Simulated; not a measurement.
# Sr4O9Ti2, LDA: a self-consistent calculation at fixed positions

Program: an electronic-structure code (development build), plane waves with its own PAW datasets. The system is an isolated atom, molecule or cluster in a periodic box.

## Input

Lengths are in Å, energies in eV and positions fractional. Keys for the starting density, mixing and convergence are left out.

```yaml
crystal:
  lattice:
    - [14.452489, 0.0, 0.0]
    - [0.0, 15.085776, 0.0]
    - [0.0, 0.0, 15.159301]
  atoms:
    - { symbol: Sr, position: [0.479783211, 0.325493667, 0.484971058] }
    - { symbol: O, position: [0.601482115, 0.398367284, 0.379786576] }
    - { symbol: Sr, position: [0.458073554, 0.504818795, 0.323914969] }
    - { symbol: Sr, position: [0.53035137, 0.493951449, 0.676085031] }
    - { symbol: O, position: [0.6335059, 0.385457244, 0.55834193] }
    - { symbol: O, position: [0.499761737, 0.499164842, 0.504004227] }
    - { symbol: O, position: [0.660243686, 0.565526617, 0.563559743] }
    - { symbol: Ti, position: [0.626706376, 0.479977299, 0.466660718] }
    - { symbol: Sr, position: [0.529110395, 0.674506333, 0.51376158] }
    - { symbol: O, position: [0.62600633, 0.581328604, 0.389861216] }
    - { symbol: O, position: [0.339756314, 0.440786478, 0.434179918] }
    - { symbol: O, position: [0.38630875, 0.41133555, 0.612135615] }
    - { symbol: O, position: [0.40911737, 0.602413508, 0.620541675] }
    - { symbol: Ti, position: [0.363134987, 0.515384738, 0.525232274] }
    - { symbol: O, position: [0.364804817, 0.615487639, 0.448333505] }
kpoints:
  mp_grid: { grid: [1, 1, 1], shift: [0.0, 0.0, 0.0] }
magnetization:
  spin_polarized: false
scf:
  occupations: { method: fermi_dirac, width: 0.0793 }
  lower_state_search: "off"
hamiltonian:
  pseudopotentials: { kind: paw }
  xc: lda
basis:
  ecutwfc: 420
```

## Result

- Free energy: -23679.3725 eV per cell, -1578.6248 eV per atom (its zero depends on the PAW datasets)
- Energy extrapolated to zero smearing: -23679.2330 eV per cell
- Valence electrons: 118
- k-points at the start of the run: 1
- Spin: not polarised

Electrons near each atom are the smooth valence density's integral over a sphere (radii in Å: Sr 1.40, O 0.95, Ti 1.40). The spheres may overlap, only waves up to 11 Å⁻¹ are summed, and the values aren't ionic charges.

| Atom | Electrons |
|---|---|
| Sr 1 | 8.01 |
| O 2 | 5.57 |
| Sr 3 | 7.96 |
| Sr 4 | 8.00 |
| O 5 | 5.47 |
| O 6 | 5.67 |
| O 7 | 5.47 |
| Ti 8 | 11.96 |
| Sr 9 | 8.00 |
| O 10 | 5.50 |
| O 11 | 5.59 |
| O 12 | 5.47 |
| O 13 | 5.49 |
| Ti 14 | 11.78 |
| O 15 | 5.51 |

Long-wave Fourier components of the smooth valence density, as its integral over the cell times exp(-iG·r), in electrons:

| h k l | d, Å | Re | Im |
|---|---|---|---|
| 0 0 1 | 15.159 | -97.0 | -0.14 |
| 0 1 0 | 15.086 | -97.2 | -0.39 |
| 1 0 0 | 14.453 | -91.3 | 0.04 |
| 0 1 1 | 10.693 | 77.3 | 0.53 |
| 0 1 -1 | 10.693 | 80.0 | -0.12 |
| 1 0 1 | 10.460 | 76.2 | -0.51 |
| 1 0 -1 | 10.460 | 71.5 | 0.26 |
| 1 1 0 | 10.436 | 75.8 | 0.79 |
| 1 -1 0 | 10.436 | 72.5 | -0.25 |
| 1 1 1 | 8.596 | -60.3 | -0.53 |
| 1 1 -1 | 8.596 | -59.7 | -0.54 |
| 1 -1 1 | 8.596 | -60.6 | 0.60 |
| 1 -1 -1 | 8.596 | -53.9 | -0.20 |
| 0 0 2 | 7.580 | 52.3 | 0.47 |

This state isn't known to be the ground state.
